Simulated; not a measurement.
# CuBe15O16, r2SCAN +U: a self-consistent calculation at fixed positions

Program: an electronic-structure code (development build), plane waves with its own PAW datasets. The cell is a slab in vacuum. It was generated, and needn't be a real material.

## Input

Lengths are in Å, energies in eV and positions fractional. Keys for the starting density, mixing and convergence are left out.

```yaml
crystal:
  lattice:
    - [10.62215086, 0.0, 0.0]
    - [-5.31107543, 9.19905249, 0.0]
    - [0.0, 0.0, 12.0]
  atoms:
    - { symbol: Cu, position: [0.0, 0.0, 0.5] }
    - { symbol: Be, position: [0.0, 0.25, 0.5] }
    - { symbol: Be, position: [0.0, 0.5, 0.5] }
    - { symbol: Be, position: [0.0, 0.75, 0.5] }
    - { symbol: Be, position: [0.25, 0.0, 0.5] }
    - { symbol: Be, position: [0.25, 0.25, 0.5] }
    - { symbol: Be, position: [0.25, 0.5, 0.5] }
    - { symbol: Be, position: [0.25, 0.75, 0.5] }
    - { symbol: Be, position: [0.5, 0.0, 0.5] }
    - { symbol: Be, position: [0.5, 0.25, 0.5] }
    - { symbol: Be, position: [0.5, 0.5, 0.5] }
    - { symbol: Be, position: [0.5, 0.75, 0.5] }
    - { symbol: Be, position: [0.75, 0.0, 0.5] }
    - { symbol: Be, position: [0.75, 0.25, 0.5] }
    - { symbol: Be, position: [0.75, 0.5, 0.5] }
    - { symbol: Be, position: [0.75, 0.75, 0.5] }
    - { symbol: O, position: [0.083333333, 0.166666667, 0.5] }
    - { symbol: O, position: [0.083333333, 0.416666667, 0.5] }
    - { symbol: O, position: [0.083333333, 0.666666667, 0.5] }
    - { symbol: O, position: [0.083333333, 0.916666667, 0.5] }
    - { symbol: O, position: [0.333333333, 0.166666667, 0.5] }
    - { symbol: O, position: [0.333333333, 0.416666667, 0.5] }
    - { symbol: O, position: [0.333333333, 0.666666667, 0.5] }
    - { symbol: O, position: [0.333333333, 0.916666667, 0.5] }
    - { symbol: O, position: [0.583333333, 0.166666667, 0.5] }
    - { symbol: O, position: [0.583333333, 0.416666667, 0.5] }
    - { symbol: O, position: [0.583333333, 0.666666667, 0.5] }
    - { symbol: O, position: [0.583333333, 0.916666667, 0.5] }
    - { symbol: O, position: [0.833333333, 0.166666667, 0.5] }
    - { symbol: O, position: [0.833333333, 0.416666667, 0.5] }
    - { symbol: O, position: [0.833333333, 0.666666667, 0.5] }
    - { symbol: O, position: [0.833333333, 0.916666667, 0.5] }
kpoints:
  mp_grid: { grid: [2, 2, 1], shift: [0.0, 0.0, 0.0] }
magnetization:
  spin_polarized: true
  initial_magnetization: 1.0
scf:
  occupations: { method: gaussian, width: 0.0163 }
hamiltonian:
  pseudopotentials: { kind: paw }
  xc: r2scan
  hubbard:
    projectors: all-electron-ortho-atomic
    sites: [{ species: Cu, l: d, u_eff: 2.93 }]
basis:
  ecutwfc: 500
```

## Result

- Free energy: -17165.4489 eV per cell, -536.4203 eV per atom (its zero depends on the PAW datasets)
- Energy extrapolated to zero smearing: -17165.4489 eV per cell
- Valence electrons: 145
- k-points at the start of the run: 4 (the crystal's symmetry wasn't imposed)
- Spin: collinear
- Total spin moment of the cell: about -1.0 μB

Electrons near each atom are the smooth valence density's integral over a sphere (radii in Å: Cu 1.40, Be 1.31, O 0.95). The spheres may overlap, only waves up to 11 Å⁻¹ are summed, and the values aren't ionic charges. The spin moments are the program's own, from other spheres that don't overlap.

| Atom | Electrons | Spin moment, μB |
|---|---|---|
| Cu 1 | 22.83 | -0.62 |
| Be 2 | 4.85 | -0.01 |
| Be 3 | 4.85 | 0.00 |
| Be 4 | 4.86 | 0.00 |
| Be 5 | 4.85 | 0.00 |
| Be 6 | 4.85 | -0.01 |
| Be 7 | 4.84 | 0.00 |
| Be 8 | 4.84 | 0.00 |
| Be 9 | 4.84 | 0.00 |
| Be 10 | 4.84 | 0.00 |
| Be 11 | 4.85 | 0.00 |
| Be 12 | 4.84 | 0.00 |
| Be 13 | 4.85 | 0.00 |
| Be 14 | 4.84 | 0.00 |
| Be 15 | 4.84 | 0.00 |
| Be 16 | 4.86 | 0.00 |
| O 17 | 6.21 | -0.05 |
| O 18 | 5.97 | 0.00 |
| O 19 | 5.97 | 0.00 |
| O 20 | 6.19 | -0.07 |
| O 21 | 5.97 | 0.00 |
| O 22 | 5.97 | 0.00 |
| O 23 | 5.97 | 0.00 |
| O 24 | 5.97 | 0.00 |
| O 25 | 5.97 | 0.00 |
| O 26 | 5.97 | 0.00 |
| O 27 | 5.97 | 0.00 |
| O 28 | 5.97 | 0.00 |
| O 29 | 5.97 | 0.00 |
| O 30 | 5.97 | 0.00 |
| O 31 | 5.97 | 0.00 |
| O 32 | 6.19 | -0.07 |

Eigenvalues of the Hubbard occupation matrices (spin up; spin down):

- Cu 1 3d: 0.35 0.95 0.98 0.99 0.99; 0.96 0.98 0.99 0.99 0.99

Long-wave Fourier components of the smooth valence density, as its integral over the cell times exp(-iG·r), in electrons:

| h k l | d, Å | Re | Im |
|---|---|---|---|
| 0 0 1 | 12.000 | -141 | 0.00 |
| 0 1 0 | 9.199 | 16.6 | 0.01 |
| 1 0 0 | 9.199 | 16.6 | -0.01 |
| 1 -1 0 | 9.199 | 16.6 | 0.01 |
| 0 1 1 | 7.301 | -16.4 | -0.01 |
| 0 1 -1 | 7.301 | -16.4 | -0.01 |
| 1 0 1 | 7.301 | -16.4 | 0.01 |
| 1 0 -1 | 7.301 | -16.4 | 0.01 |
| 1 -1 1 | 7.301 | -16.4 | -0.01 |
| 1 -1 -1 | 7.301 | -16.4 | -0.01 |
| 0 0 2 | 6.000 | 129 | 0.00 |
| 1 1 0 | 5.311 | 15.9 | 0.01 |
| 1 -2 0 | 5.311 | 15.9 | -0.01 |
| 2 -1 0 | 5.311 | 15.9 | 0.00 |

This state isn't known to be the ground state.
